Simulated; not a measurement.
# H4Ti2Ta2, a composed functional: a self-consistent calculation at fixed positions

Program: an electronic-structure code (development build), plane waves with its own PAW datasets. The cell is a known structure type with other elements put in, at an estimated volume. It was generated, and needn't be a real material.

## Input

Lengths are in Å, energies in eV and positions fractional. Keys for the starting density, mixing and convergence are left out.

```yaml
crystal:
  lattice:
    - [4.957777, 0.0, 0.0]
    - [-0.607075, 4.908799, 0.0]
    - [0.0, 0.0, 2.985407]
  atoms:
    - { symbol: H, position: [0.0, 0.0, 0.0] }
    - { symbol: Ti, position: [0.274, 0.231, 0.5] }
    - { symbol: Ti, position: [0.726, 0.769, 0.5] }
    - { symbol: H, position: [0.5, 0.0, 0.0] }
    - { symbol: H, position: [0.0, 0.5, 0.5] }
    - { symbol: H, position: [0.5, 0.5, 0.0] }
    - { symbol: Ta, position: [0.2, 0.736, 0.0] }
    - { symbol: Ta, position: [0.8, 0.264, 0.0] }
kpoints:
  mp_grid: { grid: [2, 2, 4], shift: [0, 0, 0] }
magnetization:
  spin_polarized: false
scf:
  occupations: { method: fermi_dirac }
hamiltonian:
  pseudopotentials: { kind: paw }
  xc:
    exchange: pbe
    correlation: pbe
    exx: { coeff: 0.414, omega: 0.178 }
total_charge: -1
basis:
  ecutwfc: 420
```

## Result

The hybrid ran on the mesh above. Its free energy and density were then corrected to a 4×4×6 mesh, by adding the change that a PBE run showed between the two meshes.

- Free energy: -24911.5199 eV per cell, -3113.9400 eV per atom (its zero depends on the PAW datasets)
- Valence electrons: 55
- k-points at the start of the run: 12
- Spin: not polarised

Electrons near each atom are the smooth valence density's integral over a sphere (radii in Å: H 0.66, Ti 1.40, Ta 1.40). The spheres may overlap, only waves up to 11 Å⁻¹ are summed, and the values aren't ionic charges.

| Atom | Electrons |
|---|---|
| H 1 | 0.83 |
| Ti 2 | 11.27 |
| Ti 3 | 11.27 |
| H 4 | 0.76 |
| H 5 | 0.75 |
| H 6 | 0.72 |
| Ta 7 | 11.77 |
| Ta 8 | 11.77 |

Long-wave Fourier components of the smooth valence density, as its integral over the cell times exp(-iG·r), in electrons:

| h k l | d, Å | Re | Im |
|---|---|---|---|
| 1 0 0 | 4.920 | 3.25 | 0.00 |
| 0 1 0 | 4.909 | 0.62 | 0.00 |
| 1 -1 0 | 3.710 | 0.30 | 0.00 |
| 1 1 0 | 3.280 | -2.07 | 0.00 |
| 0 0 1 | 2.985 | -0.36 | 0.00 |
| 1 0 1 | 2.552 | 4.17 | 0.00 |
| 1 0 -1 | 2.552 | 4.17 | 0.00 |
| 0 1 1 | 2.551 | -1.35 | 0.00 |
| 0 1 -1 | 2.551 | -1.35 | 0.00 |
| 2 0 0 | 2.460 | -17.4 | 0.00 |
| 0 2 0 | 2.454 | -19.3 | 0.00 |
| 1 -1 1 | 2.326 | -18.8 | 0.00 |
| 1 -1 -1 | 2.326 | -18.8 | 0.00 |
| 2 -1 0 | 2.316 | -9.08 | 0.00 |

This state isn't known to be the ground state.
